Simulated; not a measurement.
# S4Sn2, r2SCAN: a self-consistent calculation at fixed positions

Program: an electronic-structure code (development build), plane waves with its own PAW datasets. The cell is strained, with displaced atoms. It was generated, and needn't be a real material.

## Input

Lengths are in Å, energies in eV and positions fractional. Keys for the starting density, mixing and convergence are left out.

```yaml
crystal:
  lattice:
    - [5.273477, 3.085997, -0.010205]
    - [-1.756255, 3.083278, 0.01006]
    - [1.743479, 3.093249, 5.217928]
  atoms:
    - { symbol: S, position: [0.19143, 0.807999, 0.315235] }
    - { symbol: S, position: [0.677772, 0.431186, 0.238806] }
    - { symbol: S, position: [0.289778, 0.635465, 0.756713] }
    - { symbol: S, position: [0.819882, 0.146421, 0.708723] }
    - { symbol: Sn, position: [0.027742, 0.008198, 0.984923] }
    - { symbol: Sn, position: [0.492169, 0.530218, 0.95848] }
kpoints:
  mp_grid: { grid: [4, 5, 4], shift: [0.5, 0.5, 0.5] }
magnetization:
  spin_polarized: false
scf:
  occupations: { method: fermi_dirac, width: 0.0434 }
  lower_state_search: "off"
hamiltonian:
  pseudopotentials: { kind: paw }
  xc: r2scan
basis:
  ecutwfc: 500
```

## Result

- Free energy: -15700.0870 eV per cell, -2616.6812 eV per atom (its zero depends on the PAW datasets)
- Energy extrapolated to zero smearing: -15700.0870 eV per cell
- Valence electrons: 52
- k-points at the start of the run: 40
- Spin: not polarised

Electrons near each atom are the smooth valence density's integral over a sphere (radii in Å: S 1.32, Sn 1.40). The spheres may overlap, only waves up to 11 Å⁻¹ are summed, and the values aren't ionic charges.

| Atom | Electrons |
|---|---|
| S 1 | 5.31 |
| S 2 | 5.42 |
| S 3 | 5.86 |
| S 4 | 5.43 |
| Sn 5 | 12.49 |
| Sn 6 | 12.61 |

Long-wave Fourier components of the smooth valence density, as the integral over the cell of the density times exp(-iG·r), in electrons:

| h k l | d, Å | Re | Im |
|---|---|---|---|
| 1 0 0 | 5.280 | 0.29 | -2.83 |
| 1 0 1 | 5.265 | -0.33 | -2.33 |
| 0 0 1 | 5.218 | 19.5 | 3.97 |
| 0 1 1 | 3.365 | 0.18 | 0.86 |
| 0 1 0 | 3.353 | -1.76 | 2.68 |
| 1 1 1 | 3.084 | 11.3 | 0.15 |
| 2 0 1 | 3.055 | 9.46 | 0.34 |
| 1 -1 0 | 3.053 | 11.3 | 1.11 |
| 1 0 -1 | 3.027 | -1.16 | -0.78 |
| 1 0 2 | 3.018 | 4.99 | -4.16 |
| 1 1 2 | 2.659 | 7.13 | 2.86 |
| 1 1 0 | 2.651 | 21.8 | -2.56 |
| 1 -1 -1 | 2.643 | 21.9 | -0.96 |
| 2 0 0 | 2.640 | 7.87 | -2.16 |

This state isn't known to be the ground state.
